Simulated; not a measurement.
# DyRbS2, PBE: a self-consistent calculation at fixed positions

Program: an electronic-structure code (development build), plane waves with its own PAW datasets. The cell is a known structure type with other elements put in, at an estimated volume. It was generated, and needn't be a real material.

## Input

Lengths are in Å, energies in eV and positions fractional. Keys for the starting density, mixing and convergence are left out.

```yaml
crystal:
  lattice:
    - [4.034696, 0.0, 0.0]
    - [-2.017348, 3.494156, 0.0]
    - [-2.017348, 1.164719, 7.590643]
  atoms:
    - { symbol: Dy, position: [0.5, 0.5, 0.5] }
    - { symbol: Rb, position: [0.0, 0.0, 0.0] }
    - { symbol: S, position: [0.2309, 0.7691, 0.6927] }
    - { symbol: S, position: [0.7691, 0.2309, 0.3073] }
kpoints:
  mp_grid: { grid: [5, 5, 3], shift: [0.5, 0.5, 0.0] }
magnetization:
  spin_polarized: false
scf:
  occupations: { method: fermi_dirac, width: 0.1204 }
  lower_state_search: "off"
hamiltonian:
  pseudopotentials: { kind: paw }
  xc: pbe
basis:
  ecutwfc: 420
```

## Result

- Free energy: -15680.2318 eV per cell, -3920.0580 eV per atom (its zero depends on the PAW datasets)
- Energy extrapolated to zero smearing: -15679.7558 eV per cell
- Valence electrons: 41
- k-points at the start of the run: 24
- Spin: not polarised

Electrons near each atom are the smooth valence density's integral over a sphere (radii in Å: Dy 1.40, Rb 1.40, S 1.32). The spheres may overlap, only waves up to 11 Å⁻¹ are summed, and the values aren't ionic charges.

| Atom | Electrons |
|---|---|
| Dy 1 | 17.85 |
| Rb 2 | 7.50 |
| S 3 | 5.36 |
| S 4 | 5.36 |

Long-wave Fourier components of the smooth valence density, as its integral over the cell times exp(-iG·r), in electrons:

| h k l | d, Å | Re | Im |
|---|---|---|---|
| 0 0 1 | 7.591 | -14.3 | 0.00 |
| 0 0 2 | 3.795 | 14.2 | 0.00 |
| 0 1 0 | 3.454 | -8.06 | 0.00 |
| 1 -1 -1 | 3.454 | -8.06 | 0.00 |
| 1 0 0 | 3.454 | -8.06 | 0.00 |
| 0 1 1 | 3.340 | 12.1 | 0.00 |
| 1 0 -1 | 3.340 | 12.1 | 0.00 |
| 1 -1 0 | 3.340 | 12.1 | 0.00 |
| 0 1 -1 | 2.978 | 21.4 | 0.00 |
| 1 0 1 | 2.978 | 21.4 | 0.00 |
| 1 -1 -2 | 2.978 | 21.4 | 0.00 |
| 0 1 2 | 2.772 | -5.58 | 0.00 |
| 1 0 -2 | 2.772 | -5.58 | 0.00 |
| 1 -1 1 | 2.772 | -5.58 | 0.00 |

This state isn't known to be the ground state.
